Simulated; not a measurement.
# W2Co2O8, PBE +U: a self-consistent calculation at fixed positions

Program: an electronic-structure code (development build), plane waves with its own PAW datasets. The cell is a known structure type with other elements put in, at an estimated volume. It was generated, and needn't be a real material.

## Input

Lengths are in Å, energies in eV and positions fractional. Keys for the starting density, mixing and convergence are left out.

```yaml
crystal:
  lattice:
    - [4.49357491, 0.0, 0.0]
    - [0.01508738, 5.40275767, 0.0]
    - [0.27502619, -0.04375872, 4.91903051]
  atoms:
    - { symbol: W, position: [0.0, 0.1867, 0.25] }
    - { symbol: W, position: [0.0, 0.8133, 0.75] }
    - { symbol: Co, position: [0.5, 0.6701, 0.25] }
    - { symbol: Co, position: [0.5, 0.3299, 0.75] }
    - { symbol: O, position: [0.253, 0.397, 0.3852] }
    - { symbol: O, position: [0.747, 0.397, 0.1148] }
    - { symbol: O, position: [0.747, 0.603, 0.6148] }
    - { symbol: O, position: [0.253, 0.603, 0.8852] }
    - { symbol: O, position: [0.226, 0.897, 0.4263] }
    - { symbol: O, position: [0.774, 0.897, 0.0737] }
    - { symbol: O, position: [0.774, 0.103, 0.5737] }
    - { symbol: O, position: [0.226, 0.103, 0.9263] }
kpoints:
  mp_grid: { grid: [4, 4, 4], shift: [0.5, 0.0, 0.5] }
magnetization:
  spin_polarized: true
scf:
  occupations: { method: methfessel_paxton, width: 0.0189 }
hamiltonian:
  pseudopotentials: { kind: paw }
  xc: pbe
  hubbard:
    projectors: all-electron-ortho-atomic
    sites: [{ species: Co, l: d, u_eff: 4.95 }]
basis:
  ecutwfc: 420
```

## Result

- Free energy: -35558.1480 eV per cell, -2963.1790 eV per atom (its zero depends on the PAW datasets)
- Energy extrapolated to zero smearing: -35558.1480 eV per cell
- Valence electrons: 110
- k-points at the start of the run: 32 (the crystal's symmetry wasn't imposed)
- Spin: collinear
- Total spin moment of the cell: about 0.0 μB

Electrons near each atom are the smooth valence density's integral over a sphere (radii in Å: W 1.40, Co 1.39, O 0.95). The spheres may overlap, only waves up to 11 Å⁻¹ are summed, and the values aren't ionic charges. The spin moments are the program's own, from other spheres that don't overlap.

| Atom | Electrons | Spin moment, μB |
|---|---|---|
| W 1 | 13.92 | 0.00 |
| W 2 | 13.92 | 0.00 |
| Co 3 | 17.08 | -2.46 |
| Co 4 | 17.08 | 2.46 |
| O 5 | 5.87 | 0.00 |
| O 6 | 5.87 | 0.00 |
| O 7 | 5.87 | 0.00 |
| O 8 | 5.87 | 0.00 |
| O 9 | 5.87 | -0.02 |
| O 10 | 5.87 | -0.02 |
| O 11 | 5.87 | 0.02 |
| O 12 | 5.87 | 0.02 |

Long-wave Fourier components of the smooth valence density, as its integral over the cell times exp(-iG·r), in electrons:

| h k l | d, Å | Re | Im |
|---|---|---|---|
| 0 1 0 | 5.402 | -6.04 | 0.00 |
| 1 0 0 | 4.487 | -6.29 | 0.00 |
| 0 1 -1 | 3.653 | -5.31 | 0.00 |
| 0 1 1 | 3.621 | 5.35 | 0.00 |
| 1 1 0 | 3.457 | 21.6 | 0.00 |
| 1 -1 0 | 3.446 | 21.6 | 0.00 |
| 1 -1 1 | 2.889 | 34.5 | 0.00 |
| 1 1 1 | 2.880 | -34.5 | 0.00 |
| 1 1 -1 | 2.780 | 30.8 | 0.00 |
| 1 -1 -1 | 2.760 | -30.7 | 0.00 |
| 0 2 0 | 2.701 | -12.5 | 0.00 |
| 0 0 2 | 2.459 | -22.1 | 0.00 |
| 0 2 -1 | 2.377 | 10.0 | 0.00 |
| 0 2 1 | 2.359 | -10.0 | 0.00 |

This state isn't known to be the ground state.
